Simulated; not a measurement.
# F2Hg2Cu2Se2, a composed functional: a self-consistent calculation at fixed positions

Program: an electronic-structure code (development build), plane waves with its own PAW datasets. The cell is a known structure type with other elements put in, at an estimated volume. It was generated, and needn't be a real material.

## Input

Lengths are in Å, energies in eV and positions fractional. Keys for the starting density, mixing and convergence are left out.

```yaml
crystal:
  lattice:
    - [3.974171, 0.0, 0.0]
    - [0.0, 3.974171, 0.0]
    - [0.0, 0.0, 8.635031]
  atoms:
    - { symbol: F, position: [0.25, 0.75, 0.5] }
    - { symbol: F, position: [0.75, 0.25, 0.5] }
    - { symbol: Hg, position: [0.25, 0.25, 0.1635] }
    - { symbol: Hg, position: [0.75, 0.75, 0.8365] }
    - { symbol: Cu, position: [0.25, 0.75, 0.0] }
    - { symbol: Cu, position: [0.75, 0.25, 0.0] }
    - { symbol: Se, position: [0.25, 0.25, 0.6698] }
    - { symbol: Se, position: [0.75, 0.75, 0.3302] }
kpoints:
  mp_grid: { grid: [5, 5, 2], shift: [0.5, 0.5, 0.0] }
magnetization:
  spin_polarized: false
scf:
  occupations: { method: gaussian, width: 0.0142 }
  lower_state_search: "off"
hamiltonian:
  pseudopotentials: { kind: paw }
  xc: { exchange: { slater: 0.24, b88: 0.76 }, correlation: pbesol }
basis:
  ecutwfc: 420
```

## Result

- Free energy: -53275.3391 eV per cell, -6659.4174 eV per atom (its zero depends on the PAW datasets)
- Energy extrapolated to zero smearing: -53275.3381 eV per cell
- Valence electrons: 124
- k-points at the start of the run: 12
- Spin: not polarised

Electrons near each atom are the smooth valence density's integral over a sphere (radii in Å: F 0.96, Hg 1.40, Cu 1.40, Se 1.40). The spheres may overlap, only waves up to 11 Å⁻¹ are summed, and the values aren't ionic charges.

| Atom | Electrons |
|---|---|
| F 1 | 6.56 |
| F 2 | 6.56 |
| Hg 3 | 18.79 |
| Hg 4 | 18.79 |
| Cu 5 | 18.77 |
| Cu 6 | 18.77 |
| Se 7 | 14.48 |
| Se 8 | 14.48 |

Long-wave Fourier components of the smooth valence density, as its integral over the cell times exp(-iG·r), in electrons:

| h k l | d, Å | Re | Im |
|---|---|---|---|
| 0 0 1 | 8.635 | 27.7 | 0.00 |
| 0 0 2 | 4.317 | 17.1 | 0.00 |
| 0 1 1 | 3.610 | -3.36 | 0.00 |
| 0 1 -1 | 3.610 | 3.36 | 0.00 |
| 1 0 1 | 3.610 | -3.36 | 0.00 |
| 1 0 -1 | 3.610 | 3.36 | 0.00 |
| 0 1 2 | 2.924 | -39.4 | 0.00 |
| 0 1 -2 | 2.924 | 39.4 | 0.00 |
| 1 0 2 | 2.924 | -39.4 | 0.00 |
| 1 0 -2 | 2.924 | 39.4 | 0.00 |
| 0 0 3 | 2.878 | 14.8 | 0.00 |
| 1 1 0 | 2.810 | -5.30 | 0.00 |
| 1 -1 0 | 2.810 | 5.30 | 0.00 |
| 1 1 1 | 2.672 | 15.2 | 0.00 |

This state isn't known to be the ground state.
